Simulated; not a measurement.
# YB2Os3, BLYP with spin-orbit coupling: a self-consistent calculation at fixed positions

Program: an electronic-structure code (development build), plane waves with its own PAW datasets. The cell is a known structure type with other elements put in, then strained and with its atoms displaced. It was generated, and needn't be a real material.

## Input

Lengths are in Å, energies in eV and positions fractional. Keys for the starting density, mixing and convergence are left out.

```yaml
crystal:
  lattice:
    - [2.842096, 4.974919, -0.013832]
    - [-2.744387, 4.918507, 0.015308]
    - [-0.016045, 0.000469, 3.033229]
  atoms:
    - { symbol: "Y", position: [0.994002, 0.034337, 0.092415] }
    - { symbol: B, position: [0.351929, 0.305182, 0.925387] }
    - { symbol: B, position: [0.688702, 0.641438, 0.966243] }
    - { symbol: Os, position: [0.509398, 0.498049, 0.524523], spin: 2, spin_axis: [-0.00529, 0.00015, 0.99999] }
    - { symbol: Os, position: [0.479018, 0.973173, 0.519365], spin: 2, spin_axis: [-0.00529, 0.00015, 0.99999] }
    - { symbol: Os, position: [0.030749, 0.5108, 0.539699], spin: 2, spin_axis: [-0.00529, 0.00015, 0.99999] }
kpoints:
  mp_grid: { grid: [4, 4, 6], shift: [0.0, 0.0, 0.0] }
magnetization:
  noncollinear: true
  spin_orbit: true
scf:
  occupations: { method: fermi_dirac }
hamiltonian:
  pseudopotentials: { kind: paw_fr }
  xc: blyp
basis:
  ecutwfc: 420
```

## Result

- Free energy: -38492.6829 eV per cell, -6415.4472 eV per atom (its zero depends on the PAW datasets)
- Energy extrapolated to zero smearing: -38492.6213 eV per cell
- Valence electrons: 65
- k-points at the start of the run: 96
- Spin: spinor wavefunctions, with every site's spin moment under 0.01 μB

Electrons near each atom are the smooth valence density's integral over a sphere (radii in Å: Y 1.40, B 1.15, Os 1.40). The spheres may overlap, only waves up to 11 Å⁻¹ are summed, and the values aren't ionic charges.

| Atom | Electrons |
|---|---|
| Y 1 | 9.03 |
| B 2 | 3.45 |
| B 3 | 3.31 |
| Os 4 | 15.16 |
| Os 5 | 15.21 |
| Os 6 | 15.17 |

Long-wave Fourier components of the smooth valence density, as its integral over the cell times exp(-iG·r), in electrons:

| h k l | d, Å | Re | Im |
|---|---|---|---|
| 1 1 0 | 4.946 | -6.24 | -2.62 |
| 1 0 0 | 4.906 | -7.07 | -2.82 |
| 0 1 0 | 4.823 | -7.25 | 0.75 |
| 0 0 1 | 3.033 | -20.0 | 2.95 |
| 2 1 0 | 2.865 | -1.15 | 7.48 |
| 1 2 0 | 2.815 | -1.20 | -7.65 |
| 1 -1 0 | 2.793 | -1.52 | 1.27 |
| 1 0 -1 | 2.590 | 9.76 | 5.46 |
| 1 1 1 | 2.586 | 8.53 | -4.44 |
| 1 1 -1 | 2.585 | 10.2 | 4.31 |
| 0 1 1 | 2.578 | 9.49 | -7.41 |
| 1 0 1 | 2.570 | 11.1 | -0.73 |
| 0 1 -1 | 2.557 | 10.3 | 2.30 |
| 2 2 0 | 2.473 | 22.2 | -1.73 |

This state isn't known to be the ground state.
